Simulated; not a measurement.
# Co2Ce2Ga2, PBE0: a self-consistent calculation at fixed positions

Program: an electronic-structure code (development build), plane waves with its own PAW datasets. The cell is a known structure type with other elements put in, at an estimated volume. It was generated, and needn't be a real material.

## Input

Lengths are in Å, energies in eV and positions fractional. Keys for the starting density, mixing and convergence are left out.

```yaml
crystal:
  lattice:
    - [2.164896, 3.749705, 0.0]
    - [-2.164896, 3.749705, 0.0]
    - [0.0, 0.0, 7.430462]
  atoms:
    - { symbol: Co, position: [0.3333, 0.3334, 0.25] }
    - { symbol: Co, position: [0.6666, 0.6667, 0.75] }
    - { symbol: Ce, position: [0.0, 0.0, 0.0] }
    - { symbol: Ce, position: [0.0, 0.0, 0.5] }
    - { symbol: Ga, position: [0.3333, 0.3334, 0.75] }
    - { symbol: Ga, position: [0.6666, 0.6667, 0.25] }
kpoints:
  mp_grid: { grid: [3, 3, 1], shift: [0, 0, 0] }
magnetization:
  spin_polarized: false
scf:
  occupations: { method: gaussian, width: 0.1425 }
hamiltonian:
  pseudopotentials: { kind: paw }
  xc: pbe0
basis:
  ecutwfc: 420
```

## Result

The hybrid ran on the mesh above. Its free energy and density were then corrected to a 5×5×3 mesh, by adding the change that a PBE run showed between the two meshes.

- Free energy: -30970.2706 eV per cell, -5161.7118 eV per atom (its zero depends on the PAW datasets)
- Valence electrons: 84
- k-points at the start of the run: 4
- Spin: not polarised

Electrons near each atom are the smooth valence density's integral over a sphere (radii in Å: Co 1.39, Ce 1.40, Ga 1.40). The spheres may overlap, only waves up to 11 Å⁻¹ are summed, and the values aren't ionic charges.

| Atom | Electrons |
|---|---|
| Co 1 | 16.69 |
| Co 2 | 16.69 |
| Ce 3 | 9.25 |
| Ce 4 | 9.25 |
| Ga 5 | 12.19 |
| Ga 6 | 12.19 |

Long-wave Fourier components of the smooth valence density, as the integral over the cell of the density times exp(-iG·r), in electrons:

| h k l | d, Å | Re | Im |
|---|---|---|---|
| 1 0 0 | 3.750 | -11.8 | -0.01 |
| 0 1 0 | 3.750 | -11.8 | 0.01 |
| 1 1 0 | 3.750 | -11.8 | 0.00 |
| 0 0 2 | 3.715 | -36.0 | 0.00 |
| 1 0 1 | 3.348 | -6.51 | 0.00 |
| 1 0 -1 | 3.348 | 6.51 | 0.00 |
| 0 1 1 | 3.348 | -6.51 | 0.00 |
| 0 1 -1 | 3.348 | 6.51 | 0.00 |
| 1 1 1 | 3.348 | 6.47 | 0.00 |
| 1 1 -1 | 3.348 | -6.47 | 0.00 |
| 1 0 2 | 2.639 | 27.0 | 0.01 |
| 1 0 -2 | 2.639 | 27.0 | 0.01 |
| 0 1 2 | 2.639 | 27.0 | -0.01 |
| 0 1 -2 | 2.639 | 27.0 | -0.01 |

This state isn't known to be the ground state. Spin polarisation was switched off, and a magnetic state may lie much lower.
